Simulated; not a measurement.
# Ag16Cl16, PBE: a self-consistent calculation at fixed positions

Program: an electronic-structure code (development build), plane waves with its own PAW datasets. The cell is strained, with displaced atoms. It was generated, and needn't be a real material.

## Input

Lengths are in Å, energies in eV and positions fractional. Keys for the starting density, mixing and convergence are left out.

```yaml
crystal:
  lattice:
    - [-5.535021, -5.35787, 0.015793]
    - [8.224394, -5.271837, -2.854899]
    - [2.683804, 0.060017, 8.271682]
  atoms:
    - { symbol: Ag, position: [0.008127, 0.997986, 0.026041] }
    - { symbol: Ag, position: [0.763966, 0.772461, 0.261242] }
    - { symbol: Ag, position: [0.497523, 0.493722, 0.503893] }
    - { symbol: Ag, position: [0.982233, 0.493489, 0.539513] }
    - { symbol: Ag, position: [0.843728, 0.618612, 0.876429] }
    - { symbol: Ag, position: [0.216544, 0.237733, 0.760866] }
    - { symbol: Ag, position: [0.775557, 0.250332, 0.744818] }
    - { symbol: Ag, position: [0.687108, 0.372558, 0.102069] }
    - { symbol: Ag, position: [0.50303, 0.023363, 0.013299] }
    - { symbol: Ag, position: [0.37097, 0.116674, 0.325518] }
    - { symbol: Ag, position: [0.869673, 0.118019, 0.381437] }
    - { symbol: Ag, position: [0.230703, 0.748598, 0.244891] }
    - { symbol: Ag, position: [0.186433, 0.871441, 0.636389] }
    - { symbol: Ag, position: [0.616565, 0.854044, 0.616184] }
    - { symbol: Ag, position: [0.395734, 0.62, 0.860005] }
    - { symbol: Ag, position: [0.122095, 0.394886, 0.115629] }
    - { symbol: Cl, position: [0.306344, 0.671586, 0.542451] }
    - { symbol: Cl, position: [0.058956, 0.472157, 0.834878] }
    - { symbol: Cl, position: [0.452151, 0.557733, 0.189736] }
    - { symbol: Cl, position: [0.830476, 0.206593, 0.083588] }
    - { symbol: Cl, position: [0.287864, 0.176463, 0.07201] }
    - { symbol: Cl, position: [0.183049, 0.32995, 0.446411] }
    - { symbol: Cl, position: [0.537617, 0.938589, 0.339989] }
    - { symbol: Cl, position: [0.093397, 0.943678, 0.305352] }
    - { symbol: Cl, position: [0.960714, 0.094858, 0.692354] }
    - { symbol: Cl, position: [0.454095, 0.037853, 0.676436] }
    - { symbol: Cl, position: [0.855524, 0.677088, 0.573506] }
    - { symbol: Cl, position: [0.666822, 0.808407, 0.915077] }
    - { symbol: Cl, position: [0.142329, 0.783637, 0.945223] }
    - { symbol: Cl, position: [0.558215, 0.456292, 0.768505] }
    - { symbol: Cl, position: [0.945566, 0.554191, 0.173697] }
    - { symbol: Cl, position: [0.734523, 0.319198, 0.424485] }
kpoints:
  mp_grid: { grid: [3, 2, 2], shift: [0.5, 0.0, 0.0] }
magnetization:
  spin_polarized: false
scf:
  occupations: { method: fermi_dirac }
  lower_state_search: "off"
hamiltonian:
  pseudopotentials: { kind: paw }
  xc: pbe
basis:
  ecutwfc: 420
```

## Result

- Free energy: -138727.9253 eV per cell, -4335.2477 eV per atom (its zero depends on the PAW datasets)
- Energy extrapolated to zero smearing: -138727.9207 eV per cell
- Valence electrons: 416
- k-points at the start of the run: 8
- Spin: not polarised

Electrons near each atom are the smooth valence density's integral over a sphere (radii in Å: Ag 1.40, Cl 1.28). The spheres may overlap, only waves up to 11 Å⁻¹ are summed, and the values aren't ionic charges.

| Atom | Electrons |
|---|---|
| Ag 1 | 17.99 |
| Ag 2 | 17.81 |
| Ag 3 | 18.06 |
| Ag 4 | 18.20 |
| Ag 5 | 18.13 |
| Ag 6 | 18.13 |
| Ag 7 | 17.91 |
| Ag 8 | 18.14 |
| Ag 9 | 17.83 |
| Ag 10 | 18.15 |
| Ag 11 | 17.93 |
| Ag 12 | 18.00 |
| Ag 13 | 18.00 |
| Ag 14 | 17.97 |
| Ag 15 | 17.99 |
| Ag 16 | 18.03 |
| Cl 17 | 6.28 |
| Cl 18 | 6.31 |
| Cl 19 | 6.19 |
| Cl 20 | 6.36 |
| Cl 21 | 6.36 |
| Cl 22 | 6.22 |
| Cl 23 | 6.28 |
| Cl 24 | 6.33 |
| Cl 25 | 6.44 |
| Cl 26 | 6.29 |
| Cl 27 | 6.28 |
| Cl 28 | 6.25 |
| Cl 29 | 6.25 |
| Cl 30 | 6.37 |
| Cl 31 | 6.37 |
| Cl 32 | 6.31 |

Long-wave Fourier components of the smooth valence density, as its integral over the cell times exp(-iG·r), in electrons:

| h k l | d, Å | Re | Im |
|---|---|---|---|
| 0 1 0 | 9.899 | -4.17 | 1.16 |
| 0 0 1 | 8.451 | 3.38 | 1.00 |
| 1 0 0 | 7.303 | 10.5 | 2.35 |
| 0 1 -1 | 6.677 | 2.94 | 9.91 |
| 1 -1 0 | 6.659 | -14.8 | 2.43 |
| 1 0 -1 | 6.308 | 10.3 | 4.68 |
| 0 1 1 | 6.204 | -3.81 | -24.1 |
| 1 -1 -1 | 5.706 | 11.2 | -13.6 |
| 1 1 0 | 5.317 | -1.45 | -24.1 |
| 1 1 -1 | 5.002 | -22.6 | 2.78 |
| 1 0 1 | 4.977 | 5.87 | -3.58 |
| 0 2 0 | 4.949 | 7.24 | -4.68 |
| 1 -1 1 | 4.857 | -7.20 | -8.27 |
| 1 -2 0 | 4.625 | -4.09 | -11.3 |

This state isn't known to be the ground state.
